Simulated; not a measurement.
# K2NaAlF6, a composed functional: a self-consistent calculation at fixed positions

Program: an electronic-structure code (development build), plane waves with its own PAW datasets. The cell is a known structure type with other elements put in, at an estimated volume, with no exact symmetry. It was generated, and needn't be a real material.

## Input

Lengths are in Å, energies in eV and positions fractional. Keys for the starting density, mixing and convergence are left out.

```yaml
crystal:
  lattice:
    - [0.00847224, 4.04414222, 4.03860008]
    - [4.03077404, 0.00939811, 4.03767521]
    - [4.02798429, 4.0404276, 0.01218685]
  atoms:
    - { symbol: K, position: [0.217004, 0.259584, 0.312554] }
    - { symbol: K, position: [0.780178, 0.72504, 0.730172] }
    - { symbol: Na, position: [0.529592, 0.524472, 0.442197] }
    - { symbol: Al, position: [0.011942, 0.995898, 0.014181] }
    - { symbol: F, position: [0.802936, 0.235754, 0.220573] }
    - { symbol: F, position: [0.208876, 0.812532, 0.24052] }
    - { symbol: F, position: [0.222076, 0.755083, 0.813992] }
    - { symbol: F, position: [0.771697, 0.234059, 0.772682] }
    - { symbol: F, position: [0.23314, 0.213962, 0.78048] }
    - { symbol: F, position: [0.740928, 0.77266, 0.281958] }
kpoints:
  mp_grid: { grid: [4, 4, 4], shift: [0.0, 0.0, 0.0] }
magnetization:
  spin_polarized: false
scf:
  occupations: { method: fermi_dirac, width: 0.0647 }
  lower_state_search: "off"
hamiltonian:
  pseudopotentials: { kind: paw }
  xc: { exchange: r2scan, correlation: pbe }
basis:
  ecutwfc: 500
```

## Result

- Free energy: -9989.1563 eV per cell, -998.9156 eV per atom (its zero depends on the PAW datasets)
- Energy extrapolated to zero smearing: -9989.1563 eV per cell
- Valence electrons: 72
- k-points at the start of the run: 36
- Spin: not polarised

Electrons near each atom are the smooth valence density's integral over a sphere (radii in Å: K 1.40, Na 1.40, Al 1.40, F 0.96). The spheres may overlap, only waves up to 11 Å⁻¹ are summed, and the values aren't ionic charges.

| Atom | Electrons |
|---|---|
| K 1 | 7.86 |
| K 2 | 7.86 |
| Na 3 | 8.84 |
| Al 4 | 4.60 |
| F 5 | 6.84 |
| F 6 | 6.86 |
| F 7 | 6.81 |
| F 8 | 6.78 |
| F 9 | 6.83 |
| F 10 | 6.81 |

Long-wave Fourier components of the smooth valence density, as the integral over the cell of the density times exp(-iG·r), in electrons:

| h k l | d, Å | Re | Im |
|---|---|---|---|
| 1 1 1 | 4.667 | 0.52 | -0.98 |
| 1 0 0 | 4.654 | 2.47 | 1.30 |
| 0 1 0 | 4.652 | -1.51 | 0.75 |
| 0 0 1 | 4.648 | -4.39 | -2.77 |
| 1 0 1 | 4.038 | 8.52 | -1.31 |
| 1 1 0 | 4.032 | 7.97 | -6.44 |
| 0 1 1 | 4.025 | 9.11 | -0.79 |
| 2 1 1 | 2.858 | 5.78 | -3.76 |
| 1 2 1 | 2.853 | 5.70 | -2.36 |
| 1 1 2 | 2.853 | 4.92 | 2.18 |
| 1 -1 0 | 2.849 | 6.89 | -1.12 |
| 0 1 -1 | 2.848 | 5.29 | -1.50 |
| 1 0 -1 | 2.845 | 5.49 | -4.37 |
| 2 1 2 | 2.438 | -7.42 | -1.44 |

This state isn't known to be the ground state.
